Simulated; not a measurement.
# RbHgN3O6, PBE: a self-consistent calculation at fixed positions

Program: an electronic-structure code (development build), plane waves with its own PAW datasets. The cell is strained, with displaced atoms. It was generated, and needn't be a real material.

## Input

Lengths are in Å, energies in eV and positions fractional. Keys for the starting density, mixing and convergence are left out.

```yaml
crystal:
  lattice:
    - [5.518745, -0.030566, -0.058474]
    - [-0.030566, 5.407814, -0.00964]
    - [-0.058474, -0.00964, 5.369348]
  atoms:
    - { symbol: Rb, position: [0.00117, 9.5e-05, 0.998518] }
    - { symbol: Hg, position: [0.516061, 0.493166, 0.515987] }
    - { symbol: "N", position: [0.997815, 0.475517, 0.502632] }
    - { symbol: "N", position: [0.50498, 0.00932, 0.500617] }
    - { symbol: "N", position: [0.504689, 0.50701, 0.00266] }
    - { symbol: O, position: [0.00521, 0.248699, 0.509253] }
    - { symbol: O, position: [0.999025, 0.755615, 0.511192] }
    - { symbol: O, position: [0.505435, 0.003358, 0.242249] }
    - { symbol: O, position: [0.502166, 0.010511, 0.779598] }
    - { symbol: O, position: [0.229718, 0.491565, 0.008791] }
    - { symbol: O, position: [0.75123, 0.50831, 0.999335] }
kpoints:
  mp_grid: { grid: [3, 4, 4], shift: [0.5, 0.5, 0.5] }
magnetization:
  spin_polarized: false
scf:
  occupations: { method: fermi_dirac }
  lower_state_search: "off"
hamiltonian:
  pseudopotentials: { kind: paw }
  xc: pbe
basis:
  ecutwfc: 420
```

## Result

- Free energy: -21613.9169 eV per cell, -1964.9015 eV per atom (its zero depends on the PAW datasets)
- Energy extrapolated to zero smearing: -21613.6660 eV per cell
- Valence electrons: 80
- k-points at the start of the run: 24
- Spin: not polarised

Electrons near each atom are the smooth valence density's integral over a sphere (radii in Å: Rb 1.40, Hg 1.40, N 1.02, O 0.95). The spheres may overlap, only waves up to 11 Å⁻¹ are summed, and the values aren't ionic charges.

| Atom | Electrons |
|---|---|
| Rb 1 | 7.47 |
| Hg 2 | 18.48 |
| N 3 | 5.37 |
| N 4 | 4.93 |
| N 5 | 4.96 |
| O 6 | 5.87 |
| O 7 | 5.42 |
| O 8 | 5.57 |
| O 9 | 5.44 |
| O 10 | 5.42 |
| O 11 | 5.62 |

Long-wave Fourier components of the smooth valence density, as its integral over the cell times exp(-iG·r), in electrons:

| h k l | d, Å | Re | Im |
|---|---|---|---|
| 1 0 0 | 5.518 | -13.8 | 2.09 |
| 0 1 0 | 5.407 | -14.2 | -1.79 |
| 0 0 1 | 5.368 | -13.0 | 2.13 |
| 1 0 -1 | 3.890 | 6.61 | -0.76 |
| 1 -1 0 | 3.884 | 6.97 | -1.96 |
| 1 1 0 | 3.841 | 5.65 | -0.75 |
| 0 1 -1 | 3.817 | 7.29 | 2.59 |
| 1 0 1 | 3.807 | 5.82 | -2.15 |
| 0 1 1 | 3.803 | 7.69 | 0.28 |
| 1 -1 -1 | 3.166 | -1.15 | 0.27 |
| 1 1 -1 | 3.150 | -1.29 | -0.68 |
| 1 -1 1 | 3.128 | 0.41 | 2.94 |
| 1 1 1 | 3.098 | -0.96 | 2.03 |
| 2 0 0 | 2.759 | 31.6 | -4.18 |

This state isn't known to be the ground state.
